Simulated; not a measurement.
# AuGd, a composed functional: a self-consistent calculation at fixed positions

Program: an electronic-structure code (development build), plane waves with its own PAW datasets. The cell matches entry 2310076 of the Crystallography Open Database, at 1.011 times its volume per atom.

## Input

Lengths are in Å, energies in eV and positions fractional. Keys for the starting density, mixing and convergence are left out.

```yaml
crystal:
  lattice:
    - [3.61400067, 0.0, 0.0]
    - [0.0, 3.61400067, 0.0]
    - [0.0, 0.0, 3.61400067]
  atoms:
    - { symbol: Au, position: [0.0, 0.0, 0.0] }
    - { symbol: Gd, position: [0.5, 0.5, 0.5], spin: 7.0 }
kpoints:
  mp_grid: { grid: [3, 3, 3], shift: [0, 0, 0] }
magnetization:
  spin_polarized: true
scf:
  occupations: { method: fermi_dirac }
hamiltonian:
  pseudopotentials: { kind: paw }
  xc:
    exchange: pbe
    correlation: pbe
    exx: { coeff: 0.497, omega: 0.326 }
basis:
  ecutwfc: 420
```

## Result

The hybrid ran on the mesh above. Its free energy and density were then corrected to a 5×5×5 mesh, by adding the change that a PBE run showed between the two meshes.

- Free energy: -22494.4496 eV per cell, -11247.2248 eV per atom (its zero depends on the PAW datasets)
- Valence electrons: 37
- k-points at the start of the run: 4
- Spin: collinear
- Total spin moment of the cell: about 8.3 μB

Electrons near each atom are the smooth valence density's integral over a sphere (radii in Å: Au 1.40, Gd 1.40). The spheres may overlap, only waves up to 11 Å⁻¹ are summed, and the values aren't ionic charges. The spin moments are the program's own, from other spheres that don't overlap.

| Atom | Electrons | Spin moment, μB |
|---|---|---|
| Au 1 | 17.95 | 0.29 |
| Gd 2 | 15.64 | 7.62 |

Long-wave Fourier components of the smooth valence density, as its integral over the cell times exp(-iG·r), in electrons:

| h k l | d, Å | Re | Im |
|---|---|---|---|
| 0 0 1 | 3.614 | 1.66 | 0.00 |
| 0 1 0 | 3.614 | 1.66 | 0.00 |
| 1 0 0 | 3.614 | 1.66 | 0.00 |
| 0 1 1 | 2.555 | 18.8 | 0.00 |
| 0 1 -1 | 2.555 | 18.8 | 0.00 |
| 1 0 1 | 2.555 | 18.8 | 0.00 |
| 1 0 -1 | 2.555 | 18.8 | 0.00 |
| 1 1 0 | 2.555 | 18.8 | 0.00 |
| 1 -1 0 | 2.555 | 18.8 | 0.00 |
| 1 1 1 | 2.087 | 0.51 | 0.00 |
| 1 1 -1 | 2.087 | 0.51 | 0.00 |
| 1 -1 1 | 2.087 | 0.51 | 0.00 |
| 1 -1 -1 | 2.087 | 0.51 | 0.00 |
| 0 0 2 | 1.807 | 11.4 | 0.00 |

This state isn't known to be the ground state.
